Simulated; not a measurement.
# RbCsS2, a composed functional: a self-consistent calculation at fixed positions

Program: an electronic-structure code (development build), plane waves with its own PAW datasets. The cell is a known structure type with other elements put in, at an estimated volume. It was generated, and needn't be a real material.

## Input

Lengths are in Å, energies in eV and positions fractional. Keys for the starting density, mixing and convergence are left out.

```yaml
crystal:
  lattice:
    - [4.329803, 0.0, 0.0]
    - [-2.164901, 3.749726, 0.0]
    - [-2.164901, 1.249909, 8.14584]
  atoms:
    - { symbol: Rb, position: [0.5, 0.5, 0.5] }
    - { symbol: Cs, position: [0.0, 0.0, 0.0] }
    - { symbol: S, position: [0.2309, 0.7691, 0.6927] }
    - { symbol: S, position: [0.7691, 0.2309, 0.3073] }
kpoints:
  mp_grid: { grid: [5, 5, 3], shift: [0.0, 0.0, 0.0] }
magnetization:
  spin_polarized: false
scf:
  occupations: { method: fermi_dirac }
  lower_state_search: "off"
hamiltonian:
  pseudopotentials: { kind: paw }
  xc: { exchange: { rpw86: 0.15, slater: 0.85 }, correlation: pbesol }
basis:
  ecutwfc: 420
```

## Result

- Free energy: -10387.4998 eV per cell, -2596.8749 eV per atom (its zero depends on the PAW datasets)
- Energy extrapolated to zero smearing: -10387.3681 eV per cell
- Valence electrons: 30
- k-points at the start of the run: 24
- Spin: not polarised

Electrons near each atom are the smooth valence density's integral over a sphere (radii in Å: Rb 1.40, Cs 1.40, S 1.32). The spheres may overlap, only waves up to 11 Å⁻¹ are summed, and the values aren't ionic charges.

| Atom | Electrons |
|---|---|
| Rb 1 | 7.56 |
| Cs 2 | 6.66 |
| S 3 | 5.01 |
| S 4 | 5.01 |

Long-wave Fourier components of the smooth valence density, as its integral over the cell times exp(-iG·r), in electrons:

| h k l | d, Å | Re | Im |
|---|---|---|---|
| 0 0 1 | 8.146 | -4.28 | 0.00 |
| 0 0 2 | 4.073 | 4.53 | 0.00 |
| 1 0 0 | 3.706 | -0.14 | 0.00 |
| 1 -1 -1 | 3.706 | -0.14 | 0.00 |
| 0 1 0 | 3.706 | -0.14 | 0.00 |
| 1 -1 0 | 3.585 | 2.59 | 0.00 |
| 1 0 -1 | 3.585 | 2.59 | 0.00 |
| 0 1 1 | 3.585 | 2.59 | 0.00 |
| 1 -1 -2 | 3.196 | 13.0 | 0.00 |
| 1 0 1 | 3.196 | 13.0 | 0.00 |
| 0 1 -1 | 3.196 | 13.0 | 0.00 |
| 1 0 -2 | 2.975 | 1.62 | 0.00 |
| 1 -1 1 | 2.975 | 1.62 | 0.00 |
| 0 1 2 | 2.975 | 1.62 | 0.00 |

This state isn't known to be the ground state.
